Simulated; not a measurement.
# PbTmPd, a composed functional +U: a self-consistent calculation at fixed positions

Program: an electronic-structure code (development build), plane waves with its own PAW datasets. The cell is a known structure type with other elements put in, at an estimated volume. It was generated, and needn't be a real material.

## Input

Lengths are in Å, energies in eV and positions fractional. Keys for the starting density, mixing and convergence are left out.

```yaml
crystal:
  lattice:
    - [0.0, 3.265635, 3.265635]
    - [3.265635, 0.0, 3.265635]
    - [3.265635, 3.265635, 0.0]
  atoms:
    - { symbol: Pb, position: [0.0, 0.0, 0.0] }
    - { symbol: Tm, position: [0.5, 0.5, 0.5] }
    - { symbol: Pd, position: [0.25, 0.25, 0.25] }
kpoints:
  mp_grid: { grid: [5, 5, 5], shift: [0.0, 0.0, 0.0] }
magnetization:
  spin_polarized: false
scf:
  occupations: { method: fermi_dirac }
hamiltonian:
  pseudopotentials: { kind: paw }
  xc: { exchange: { slater: 0.11, pbe: 0.89 }, correlation: pbe }
  hubbard:
    projectors: all-electron-ortho-atomic
    sites:
      - { species: Pd, l: d, u: 3.72, j: 0.99 }
      - { species: Tm, l: f, u: 7.2, j: 0.86 }
basis:
  ecutwfc: 420
```

## Result

- Free energy: -31690.9083 eV per cell, -10563.6361 eV per atom (its zero depends on the PAW datasets)
- Energy extrapolated to zero smearing: -31690.8113 eV per cell
- Valence electrons: 55
- k-points at the start of the run: 63 (the crystal's symmetry wasn't imposed)
- Spin: not polarised

Electrons near each atom are the smooth valence density's integral over a sphere (radii in Å: Pb 1.40, Tm 1.40, Pd 1.40). The spheres may overlap, only waves up to 11 Å⁻¹ are summed, and the values aren't ionic charges.

| Atom | Electrons |
|---|---|
| Pb 1 | 12.21 |
| Tm 2 | 20.86 |
| Pd 3 | 17.57 |

Eigenvalues of the Hubbard occupation matrices (for one spin):

- Tm 2 4f: 0.36 1.00 1.00 1.00 1.00 1.00 1.00
- Pd 3 4d: 0.94 0.94 0.94 0.94 0.95

Long-wave Fourier components of the smooth valence density, as the integral over the cell of the density times exp(-iG·r), in electrons:

| h k l | d, Å | Re | Im |
|---|---|---|---|
| 0 0 1 | 3.771 | -8.49 | -13.6 |
| 0 1 0 | 3.771 | -8.49 | -13.6 |
| 1 0 0 | 3.771 | -8.49 | -13.6 |
| 1 1 1 | 3.771 | -8.49 | 13.6 |
| 0 1 1 | 3.266 | 12.2 | 0.00 |
| 1 0 1 | 3.266 | 12.2 | 0.00 |
| 1 1 0 | 3.266 | 12.2 | 0.00 |
| 0 1 -1 | 2.309 | 27.6 | 0.00 |
| 1 0 -1 | 2.309 | 27.6 | 0.00 |
| 1 1 2 | 2.309 | 27.6 | 0.00 |
| 1 -1 0 | 2.309 | 27.6 | 0.00 |
| 1 2 1 | 2.309 | 27.6 | 0.00 |
| 2 1 1 | 2.309 | 27.6 | 0.00 |
| 0 1 2 | 1.969 | -7.38 | 7.17 |

This state isn't known to be the ground state. Spin polarisation was switched off, and a magnetic state may lie much lower.
